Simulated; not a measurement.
# Cs2InCl6Ag, PBE: a self-consistent calculation at fixed positions

Program: an electronic-structure code (development build), plane waves with its own PAW datasets. The cell is a crystal's, with a point defect. It was generated, and needn't be a real material.

## Input

Lengths are in Å, energies in eV and positions fractional. Keys for the starting density, mixing and convergence are left out.

```yaml
crystal:
  lattice:
    - [-0.000341, 5.207329, 5.200422]
    - [5.201574, 0.001078, 5.199002]
    - [5.203966, 5.208302, -0.001313]
  atoms:
    - { symbol: Cs, position: [0.249496, 0.245253, 0.264161] }
    - { symbol: Cs, position: [0.722437, 0.762226, 0.752451] }
    - { symbol: In, position: [0.994169, 0.992055, 0.996508] }
    - { symbol: Cl, position: [0.488803, 0.482295, 0.4974] }
    - { symbol: Cl, position: [0.74458, 0.253378, 0.237152] }
    - { symbol: Ag, position: [0.244849, 0.723066, 0.248868] }
    - { symbol: Cl, position: [0.245385, 0.773653, 0.75111] }
    - { symbol: Cl, position: [0.785663, 0.250908, 0.741971] }
    - { symbol: Cl, position: [0.241528, 0.224049, 0.777442] }
    - { symbol: Cl, position: [0.779088, 0.744843, 0.207685] }
kpoints:
  mp_grid: { grid: [3, 3, 3], shift: [0.5, 0.0, 0.5] }
magnetization:
  spin_polarized: false
scf:
  occupations: { method: methfessel_paxton, width: 0.0215 }
  lower_state_search: "off"
hamiltonian:
  pseudopotentials: { kind: paw }
  xc: pbe
basis:
  ecutwfc: 420
```

## Result

- Free energy: -31016.1973 eV per cell, -3101.6197 eV per atom (its zero depends on the PAW datasets)
- Energy extrapolated to zero smearing: -31016.1971 eV per cell
- Valence electrons: 92
- k-points at the start of the run: 14
- Spin: not polarised

Electrons near each atom are the smooth valence density's integral over a sphere (radii in Å: Cs 1.40, In 1.40, Cl 1.28, Ag 1.40). The spheres may overlap, only waves up to 11 Å⁻¹ are summed, and the values aren't ionic charges.

| Atom | Electrons |
|---|---|
| Cs 1 | 6.69 |
| Cs 2 | 6.69 |
| In 3 | 11.64 |
| Cl 4 | 6.15 |
| Cl 5 | 6.19 |
| Ag 6 | 17.92 |
| Cl 7 | 6.24 |
| Cl 8 | 6.25 |
| Cl 9 | 6.21 |
| Cl 10 | 6.23 |

Long-wave Fourier components of the smooth valence density, as its integral over the cell times exp(-iG·r), in electrons:

| h k l | d, Å | Re | Im |
|---|---|---|---|
| 0 0 1 | 6.010 | 7.52 | -10.5 |
| 1 0 0 | 6.009 | 7.20 | -11.2 |
| 1 1 1 | 6.008 | 11.5 | -10.6 |
| 0 1 0 | 6.007 | 4.43 | 10.5 |
| 1 0 1 | 5.207 | 4.84 | 1.52 |
| 0 1 1 | 5.203 | 25.5 | 7.60 |
| 1 1 0 | 5.200 | 25.6 | 2.12 |
| 1 1 2 | 3.681 | 2.61 | 0.12 |
| 1 -1 0 | 3.680 | 2.76 | 1.09 |
| 2 1 1 | 3.680 | 3.07 | 1.61 |
| 0 1 -1 | 3.680 | 3.15 | -2.68 |
| 1 0 -1 | 3.679 | 22.7 | 1.68 |
| 1 2 1 | 3.677 | 21.3 | 6.34 |
| 1 0 2 | 3.140 | 7.03 | 9.47 |

This state isn't known to be the ground state.
